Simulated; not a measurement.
# PtLiSb2, a composed functional: a self-consistent calculation at fixed positions

Program: an electronic-structure code (development build), plane waves with its own PAW datasets. The cell is a known structure type with other elements put in, then strained and with its atoms displaced. It was generated, and needn't be a real material.

## Input

Lengths are in Å, energies in eV and positions fractional. Keys for the starting density, mixing and convergence are left out.

```yaml
crystal:
  lattice:
    - [0.007299, 3.156343, 3.354181]
    - [3.26714, 0.04703, 3.31445]
    - [3.284263, 3.133735, 0.029907]
  atoms:
    - { symbol: Pt, position: [0.017879, 0.97449, 0.008057] }
    - { symbol: Li, position: [0.329197, 0.638966, 0.508202] }
    - { symbol: Sb, position: [0.357616, 0.179333, 0.256617] }
    - { symbol: Sb, position: [0.762765, 0.708406, 0.81165] }
kpoints:
  mp_grid: { grid: [3, 3, 3], shift: [0, 0, 0] }
magnetization:
  spin_polarized: false
scf:
  occupations: { method: fermi_dirac }
hamiltonian:
  pseudopotentials: { kind: paw }
  xc: { preset: r2scan0, exx: 0.224 }
basis:
  ecutwfc: 500
```

## Result

The hybrid ran on the mesh above. Its free energy and density were then corrected to a 5×5×5 mesh, by adding the change that an r2SCAN run showed between the two meshes.

- Free energy: -25735.7852 eV per cell, -6433.9463 eV per atom (its zero depends on the PAW datasets)
- Valence electrons: 51
- k-points at the start of the run: 14
- Spin: not polarised

Electrons near each atom are the smooth valence density's integral over a sphere (radii in Å: Pt 1.40, Li 1.40, Sb 1.40). The spheres may overlap, only waves up to 11 Å⁻¹ are summed, and the values aren't ionic charges.

| Atom | Electrons |
|---|---|
| Pt 1 | 17.29 |
| Li 2 | 3.67 |
| Sb 3 | 13.38 |
| Sb 4 | 13.31 |

Long-wave Fourier components of the smooth valence density, as its integral over the cell times exp(-iG·r), in electrons:

| h k l | d, Å | Re | Im |
|---|---|---|---|
| 1 1 1 | 3.768 | 11.6 | -0.52 |
| 1 0 0 | 3.755 | 6.32 | -1.11 |
| 0 0 1 | 3.720 | 14.2 | -1.34 |
| 0 1 0 | 3.694 | 13.2 | 4.36 |
| 1 1 0 | 3.319 | -4.96 | 1.44 |
| 0 1 1 | 3.272 | -5.32 | -2.87 |
| 1 0 1 | 3.121 | -2.99 | 10.0 |
| 1 0 -1 | 2.334 | 21.0 | -1.09 |
| 1 2 1 | 2.326 | 23.0 | 1.77 |
| 2 1 1 | 2.299 | 19.0 | -6.87 |
| 1 1 2 | 2.267 | 21.4 | -6.11 |
| 1 -1 0 | 2.250 | 16.0 | -8.83 |
| 0 1 -1 | 2.249 | 19.9 | 7.61 |
| 2 1 0 | 2.000 | 11.0 | -3.91 |

This state isn't known to be the ground state.
